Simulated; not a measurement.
# Cr2Pb6Bi2PrBrO4, r2SCAN: a self-consistent calculation at fixed positions

Program: an electronic-structure code (development build), plane waves with its own PAW datasets. The cell is a stack of two films. It was generated, and needn't be a real material.

## Input

Lengths are in Å, energies in eV and positions fractional. Keys for the starting density, mixing and convergence are left out.

```yaml
crystal:
  lattice:
    - [4.406574, 0.010173, -0.010635]
    - [-0.010173, -4.393895, 0.003519]
    - [-0.048137, -0.015926, 19.922384]
  atoms:
    - { symbol: Cr, position: [0.434285, 0.484381, 0.072387] }
    - { symbol: Cr, position: [0.412784, 0.477685, 0.361466] }
    - { symbol: Pb, position: [0.94399, 0.482419, 0.215111] }
    - { symbol: Pb, position: [0.938772, 0.464942, 0.503556] }
    - { symbol: Pb, position: [0.417235, 0.979489, 0.214106] }
    - { symbol: Pb, position: [0.440281, 0.97748, 0.506321] }
    - { symbol: Pb, position: [0.920263, 0.966337, 0.068834] }
    - { symbol: Pb, position: [0.925908, 0.983036, 0.358901] }
    - { symbol: Bi, position: [0.709305, 0.468844, 0.726929] }
    - { symbol: Bi, position: [0.721666, 0.466654, 0.938928] }
    - { symbol: Pr, position: [0.193272, 0.961746, 0.835855] }
    - { symbol: Br, position: [0.204102, 0.963911, 0.642105] }
    - { symbol: O, position: [0.222567, 0.447592, 0.775395] }
    - { symbol: O, position: [0.71087, 0.957451, 0.770091] }
    - { symbol: O, position: [0.178617, 0.48199, 0.895487] }
    - { symbol: O, position: [0.718424, 0.973512, 0.894883] }
kpoints:
  mp_grid: { grid: [4, 4, 1], shift: [0.0, 0.0, 0.0] }
magnetization:
  spin_polarized: false
scf:
  occupations: { method: fermi_dirac }
  lower_state_search: standard
hamiltonian:
  pseudopotentials: { kind: paw }
  xc: r2scan
basis:
  ecutwfc: 500
```

## Result

- Free energy: -115122.0055 eV per cell, -7195.1253 eV per atom (its zero depends on the PAW datasets)
- Energy extrapolated to zero smearing: -115121.6213 eV per cell
- Valence electrons: 186
- k-points at the start of the run: 10
- Spin: not polarised

Electrons near each atom are the smooth valence density's integral over a sphere (radii in Å: Cr 1.40, Pb 1.40, Bi 1.40, Pr 1.40, Br 1.40, O 0.95). The spheres may overlap, only waves up to 11 Å⁻¹ are summed, and the values aren't ionic charges.

| Atom | Electrons |
|---|---|
| Cr 1 | 12.78 |
| Cr 2 | 12.72 |
| Pb 3 | 12.04 |
| Pb 4 | 12.01 |
| Pb 5 | 12.02 |
| Pb 6 | 12.00 |
| Pb 7 | 11.99 |
| Pb 8 | 11.99 |
| Bi 9 | 12.50 |
| Bi 10 | 12.70 |
| Pr 11 | 10.25 |
| Br 12 | 6.08 |
| O 13 | 5.61 |
| O 14 | 5.62 |
| O 15 | 5.64 |
| O 16 | 5.63 |

Long-wave Fourier components of the smooth valence density, as its integral over the cell times exp(-iG·r), in electrons:

| h k l | d, Å | Re | Im |
|---|---|---|---|
| 0 0 1 | 19.922 | 10.8 | -3.64 |
| 0 0 2 | 9.961 | -4.31 | 17.1 |
| 0 0 3 | 6.641 | -15.3 | -11.6 |
| 0 0 4 | 4.981 | 9.09 | -4.60 |
| 1 0 0 | 4.407 | -0.92 | 6.28 |
| 0 1 0 | 4.394 | -10.5 | -1.34 |
| 1 0 -1 | 4.307 | 5.94 | 7.00 |
| 1 0 1 | 4.298 | -6.84 | 8.91 |
| 0 1 1 | 4.292 | -6.69 | -0.80 |
| 0 1 -1 | 4.289 | -7.99 | 2.47 |
| 1 0 -2 | 4.037 | -0.13 | 1.49 |
| 1 0 2 | 4.023 | -2.44 | 6.72 |
| 0 1 2 | 4.022 | -1.53 | -2.70 |
| 0 1 -2 | 4.018 | -4.40 | 1.57 |

This state isn't known to be the ground state.
